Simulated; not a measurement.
# Ho2Au4, PBE: a self-consistent calculation at fixed positions

Program: an electronic-structure code (development build), plane waves with its own PAW datasets. The cell is strained, with displaced atoms. It was generated, and needn't be a real material.

## Input

Lengths are in Å, energies in eV and positions fractional. Keys for the starting density, mixing and convergence are left out.

```yaml
crystal:
  lattice:
    - [-1.825581, 5.468403, 4.539294]
    - [3.728126, 0.035805, -0.012523]
    - [1.897192, 1.916834, -4.625854]
  atoms:
    - { symbol: Ho, position: [0.979943, 0.989553, 0.000298] }
    - { symbol: Ho, position: [0.52943, 0.007851, 0.512323] }
    - { symbol: Au, position: [0.18948, 0.330222, 0.516492] }
    - { symbol: Au, position: [0.672766, 0.400965, 0.963552] }
    - { symbol: Au, position: [0.290147, 0.609758, 0.038782] }
    - { symbol: Au, position: [0.858063, 0.662898, 0.564329] }
kpoints:
  mp_grid: { grid: [3, 5, 4], shift: [0.0, 0.0, 0.5] }
magnetization:
  spin_polarized: false
scf:
  occupations: { method: fermi_dirac }
  lower_state_search: "off"
hamiltonian:
  pseudopotentials: { kind: paw }
  xc: pbe
basis:
  ecutwfc: 420
```

## Result

- Free energy: -75234.7973 eV per cell, -12539.1329 eV per atom (its zero depends on the PAW datasets)
- Energy extrapolated to zero smearing: -75234.0762 eV per cell
- Valence electrons: 118
- k-points at the start of the run: 30
- Spin: not polarised

Electrons near each atom are the smooth valence density's integral over a sphere (radii in Å: Ho 1.40, Au 1.40). The spheres may overlap, only waves up to 11 Å⁻¹ are summed, and the values aren't ionic charges.

| Atom | Electrons |
|---|---|
| Ho 1 | 19.14 |
| Ho 2 | 19.03 |
| Au 3 | 17.85 |
| Au 4 | 17.96 |
| Au 5 | 17.88 |
| Au 6 | 17.97 |

Long-wave Fourier components of the smooth valence density, as its integral over the cell times exp(-iG·r), in electrons:

| h k l | d, Å | Re | Im |
|---|---|---|---|
| 1 0 0 | 6.797 | 5.05 | 1.82 |
| 0 0 1 | 4.770 | 0.53 | 8.80 |
| 1 0 -1 | 4.597 | 18.4 | -1.33 |
| 1 -1 -1 | 3.462 | 0.49 | -3.37 |
| 1 0 1 | 3.453 | -0.97 | 2.84 |
| 0 1 0 | 3.447 | -4.34 | 0.66 |
| 2 0 0 | 3.399 | -2.94 | -2.35 |
| 0 1 1 | 3.308 | -6.78 | 1.30 |
| 2 0 -1 | 3.262 | -5.77 | 1.80 |
| 1 -1 0 | 3.253 | 5.31 | -0.34 |
| 1 1 0 | 2.922 | -3.12 | 10.1 |
| 2 -1 -1 | 2.901 | -0.69 | 13.2 |
| 1 1 1 | 2.648 | 62.5 | -7.60 |
| 2 -1 0 | 2.598 | 62.2 | -2.62 |

This state isn't known to be the ground state.
